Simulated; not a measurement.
# F2BaSrO2Pd, PBE: a self-consistent calculation at fixed positions

Program: an electronic-structure code (development build), plane waves with its own PAW datasets. The cell is a crystal's, with a point defect. It was generated, and needn't be a real material.

## Input

Lengths are in Å, energies in eV and positions fractional. Keys for the starting density, mixing and convergence are left out.

```yaml
crystal:
  lattice:
    - [-0.013771, 4.116952, 0.012383]
    - [4.132154, -0.013771, -0.004155]
    - [2.06624, 2.030584, -7.057462]
  atoms:
    - { symbol: F, position: [0.741949, 0.254494, 0.498677] }
    - { symbol: F, position: [0.268608, 0.759671, 0.489583] }
    - { symbol: Ba, position: [0.368218, 0.362444, 0.264156] }
    - { symbol: Sr, position: [0.629115, 0.619727, 0.733833] }
    - { symbol: O, position: [0.483553, 0.991583, 0.00289] }
    - { symbol: O, position: [0.988452, 0.49112, 0.999474] }
    - { symbol: Pd, position: [0.003291, 0.025171, 0.997293] }
kpoints:
  mp_grid: { grid: [5, 5, 3], shift: [0.0, 0.5, 0.0] }
magnetization:
  spin_polarized: false
scf:
  occupations: { method: gaussian, width: 0.0657 }
  lower_state_search: "off"
hamiltonian:
  pseudopotentials: { kind: paw }
  xc: pbe
basis:
  ecutwfc: 420
```

## Result

- Free energy: -19225.1888 eV per cell, -2746.4555 eV per atom (its zero depends on the PAW datasets)
- Energy extrapolated to zero smearing: -19225.1853 eV per cell
- Valence electrons: 64
- k-points at the start of the run: 38
- Spin: not polarised

Electrons near each atom are the smooth valence density's integral over a sphere (radii in Å: F 0.96, Ba 1.40, Sr 1.40, O 0.95, Pd 1.40). The spheres may overlap, only waves up to 11 Å⁻¹ are summed, and the values aren't ionic charges.

| Atom | Electrons |
|---|---|
| F 1 | 6.70 |
| F 2 | 6.70 |
| Ba 3 | 7.42 |
| Sr 4 | 7.98 |
| O 5 | 5.63 |
| O 6 | 5.64 |
| Pd 7 | 17.51 |

Long-wave Fourier components of the smooth valence density, as its integral over the cell times exp(-iG·r), in electrons:

| h k l | d, Å | Re | Im |
|---|---|---|---|
| 0 0 1 | 7.061 | 12.9 | 0.02 |
| 0 1 1 | 3.968 | 6.40 | -3.17 |
| 0 1 0 | 3.964 | 5.91 | -2.02 |
| 1 0 0 | 3.959 | 4.94 | 0.15 |
| 1 0 1 | 3.946 | 6.90 | -0.84 |
| 0 0 2 | 3.531 | 24.8 | 0.87 |
| 0 1 2 | 3.108 | 18.3 | -1.86 |
| 1 0 -1 | 3.108 | 19.9 | -0.07 |
| 0 1 -1 | 3.103 | 17.8 | -0.91 |
| 1 0 2 | 3.090 | 18.3 | -0.31 |
| 1 -1 0 | 2.926 | -0.69 | 0.77 |
| 1 1 1 | 2.907 | -0.72 | -2.00 |
| 1 -1 -1 | 2.709 | 11.8 | -0.54 |
| 1 -1 1 | 2.698 | 12.0 | 3.22 |

This state isn't known to be the ground state.
